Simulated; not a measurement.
# SmC, r2SCAN: a self-consistent calculation at fixed positions

Program: an electronic-structure code (development build), plane waves with its own PAW datasets. The cell is a known structure type with other elements put in, at an estimated volume. It was generated, and needn't be a real material.

## Input

Lengths are in Å, energies in eV and positions fractional. Keys for the starting density, mixing and convergence are left out.

```yaml
crystal:
  lattice:
    - [0.0, 2.565616, 2.565616]
    - [2.565616, 0.0, 2.565616]
    - [2.565616, 2.565616, 0.0]
  atoms:
    - { symbol: Sm, position: [0.0, 0.0, 0.0] }
    - { symbol: C, position: [0.5, 0.5, 0.5] }
kpoints:
  mp_grid: { grid: [6, 6, 6], shift: [0.0, 0.0, 0.0] }
magnetization:
  spin_polarized: false
scf:
  occupations: { method: gaussian, width: 0.0835 }
  lower_state_search: standard
hamiltonian:
  pseudopotentials: { kind: paw }
  xc: r2scan
basis:
  ecutwfc: 500
```

## Result

- Free energy: -8504.4533 eV per cell, -4252.2266 eV per atom (its zero depends on the PAW datasets)
- Energy extrapolated to zero smearing: -8504.4413 eV per cell
- Valence electrons: 20
- k-points at the start of the run: 112 (the crystal's symmetry wasn't imposed)
- Spin: not polarised

Electrons near each atom are the smooth valence density's integral over a sphere (radii in Å: Sm 1.40, C 1.06). The spheres may overlap, only waves up to 11 Å⁻¹ are summed, and the values aren't ionic charges.

| Atom | Electrons |
|---|---|
| Sm 1 | 13.77 |
| C 2 | 3.61 |

Long-wave Fourier components of the smooth valence density, as its integral over the cell times exp(-iG·r), in electrons:

| h k l | d, Å | Re | Im |
|---|---|---|---|
| 0 0 1 | 2.962 | 6.10 | 0.00 |
| 0 1 0 | 2.962 | 6.14 | 0.00 |
| 1 0 0 | 2.962 | 6.10 | 0.00 |
| 1 1 1 | 2.962 | 6.10 | 0.00 |
| 0 1 1 | 2.566 | 9.25 | 0.00 |
| 1 0 1 | 2.566 | 9.25 | 0.00 |
| 1 1 0 | 2.566 | 9.25 | 0.00 |
| 1 2 1 | 1.814 | 4.95 | 0.00 |
| 2 1 1 | 1.814 | 4.99 | 0.00 |
| 0 1 -1 | 1.814 | 4.95 | 0.00 |
| 1 0 -1 | 1.814 | 4.99 | 0.00 |
| 1 1 2 | 1.814 | 4.99 | 0.00 |
| 1 -1 0 | 1.814 | 4.95 | 0.00 |
| 0 1 2 | 1.547 | 2.35 | 0.00 |

This state isn't known to be the ground state.
